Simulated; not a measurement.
# CuC2N2S2, r2SCAN: a self-consistent calculation at fixed positions

Program: an electronic-structure code (development build), plane waves with its own PAW datasets. The cell is a known structure type with other elements put in, at an estimated volume. It was generated, and needn't be a real material.

## Input

Lengths are in Å, energies in eV and positions fractional. Keys for the starting density, mixing and convergence are left out.

```yaml
crystal:
  lattice:
    - [0.0, 3.74209826, 0.0]
    - [5.32221148, -1.87104913, 0.0]
    - [1.69300785, 0.0, -5.95835191]
  atoms:
    - { symbol: Cu, position: [0.0, 0.0, 0.0] }
    - { symbol: C, position: [0.76443, 0.52886, 0.78138] }
    - { symbol: C, position: [0.23557, 0.47114, 0.21862] }
    - { symbol: "N", position: [0.86195, 0.7239, 0.82706] }
    - { symbol: "N", position: [0.13805, 0.2761, 0.17294] }
    - { symbol: S, position: [0.61852, 0.23704, 0.73194] }
    - { symbol: S, position: [0.38148, 0.76296, 0.26806] }
kpoints:
  mp_grid: { grid: [5, 4, 3], shift: [0.5, 0.5, 0.5] }
magnetization:
  spin_polarized: false
scf:
  occupations: { method: gaussian, width: 0.0134 }
  lower_state_search: "off"
hamiltonian:
  pseudopotentials: { kind: paw }
  xc: r2scan
basis:
  ecutwfc: 500
```

## Result

- Free energy: -9713.5697 eV per cell, -1387.6528 eV per atom (its zero depends on the PAW datasets)
- Energy extrapolated to zero smearing: -9713.5692 eV per cell
- Valence electrons: 49
- k-points at the start of the run: 30
- Spin: not polarised

Electrons near each atom are the smooth valence density's integral over a sphere (radii in Å: Cu 1.40, C 1.06, N 1.02, S 1.32). The spheres may overlap, only waves up to 11 Å⁻¹ are summed, and the values aren't ionic charges.

| Atom | Electrons |
|---|---|
| Cu 1 | 18.45 |
| C 2 | 4.89 |
| C 3 | 4.89 |
| N 4 | 5.39 |
| N 5 | 5.39 |
| S 6 | 5.59 |
| S 7 | 5.59 |

Long-wave Fourier components of the smooth valence density, as the integral over the cell of the density times exp(-iG·r), in electrons:

| h k l | d, Å | Re | Im |
|---|---|---|---|
| 0 0 1 | 5.958 | 21.9 | 0.00 |
| 0 1 0 | 5.120 | 10.1 | 0.00 |
| 0 1 1 | 4.545 | 14.5 | 0.00 |
| 1 0 0 | 3.515 | 16.1 | 0.00 |
| 1 -1 0 | 3.515 | 16.1 | 0.00 |
| 0 1 -1 | 3.445 | 14.9 | 0.00 |
| 1 0 1 | 3.160 | 4.42 | 0.00 |
| 1 -1 -1 | 3.160 | 4.42 | 0.00 |
| 0 0 2 | 2.979 | 1.80 | 0.00 |
| 0 1 2 | 2.949 | 11.8 | 0.00 |
| 1 0 -1 | 2.910 | 28.5 | 0.00 |
| 1 -1 1 | 2.910 | 28.5 | 0.00 |
| 0 2 1 | 2.627 | 15.9 | 0.00 |
| 0 2 0 | 2.560 | 7.34 | 0.00 |

This state isn't known to be the ground state.
